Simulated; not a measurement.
# Tl2Hg2, PBEsol: a self-consistent calculation at fixed positions

Program: an electronic-structure code (development build), plane waves with its own PAW datasets. The cell is a known structure type with other elements put in, at an estimated volume, with no exact symmetry. It was generated, and needn't be a real material.

## Input

Lengths are in Å, energies in eV and positions fractional. Keys for the starting density, mixing and convergence are left out.

```yaml
crystal:
  lattice:
    - [7.53518095, -0.08719149, -0.10595879]
    - [-0.04359524, 3.80884793, -0.00407702]
    - [-0.0529799, -0.00407702, 3.81457933]
  atoms:
    - { symbol: Tl, position: [0.258817, 0.454802, 0.438377] }
    - { symbol: Tl, position: [0.758178, 0.515537, 0.431488] }
    - { symbol: Hg, position: [0.004957, 0.978498, 0.023399] }
    - { symbol: Hg, position: [0.495648, 0.992681, 0.942432] }
kpoints:
  mp_grid: { grid: [3, 5, 5], shift: [0.5, 0.5, 0.5] }
magnetization:
  spin_polarized: false
scf:
  occupations: { method: fermi_dirac, width: 0.0122 }
  lower_state_search: "off"
hamiltonian:
  pseudopotentials: { kind: paw }
  xc: pbesol
basis:
  ecutwfc: 420
```

## Result

- Free energy: -49927.3078 eV per cell, -12481.8270 eV per atom (its zero depends on the PAW datasets)
- Energy extrapolated to zero smearing: -49927.3073 eV per cell
- Valence electrons: 66
- k-points at the start of the run: 38
- Spin: not polarised

Electrons near each atom are the smooth valence density's integral over a sphere (radii in Å: Tl 1.40, Hg 1.40). The spheres may overlap, only waves up to 11 Å⁻¹ are summed, and the values aren't ionic charges.

| Atom | Electrons |
|---|---|
| Tl 1 | 11.23 |
| Tl 2 | 11.22 |
| Hg 3 | 18.54 |
| Hg 4 | 18.52 |

Long-wave Fourier components of the smooth valence density, as its integral over the cell times exp(-iG·r), in electrons:

| h k l | d, Å | Re | Im |
|---|---|---|---|
| 1 0 0 | 7.532 | -0.05 | -1.07 |
| 0 0 1 | 3.813 | 12.7 | -3.73 |
| 0 1 0 | 3.808 | 12.6 | 1.10 |
| 2 0 0 | 3.766 | 12.4 | 1.69 |
| 1 0 -1 | 3.441 | 0.41 | 6.30 |
| 1 -1 0 | 3.430 | 2.78 | -2.47 |
| 1 1 0 | 3.367 | -2.93 | 0.30 |
| 1 0 1 | 3.365 | 1.15 | -7.47 |
| 2 0 -1 | 2.718 | 33.0 | -8.52 |
| 2 -1 0 | 2.709 | 34.3 | -4.51 |
| 0 1 -1 | 2.698 | 33.0 | -4.05 |
| 0 1 1 | 2.691 | 32.2 | 10.1 |
| 2 1 0 | 2.647 | 33.8 | 1.77 |
| 2 0 1 | 2.643 | 32.3 | 5.70 |

This state isn't known to be the ground state.
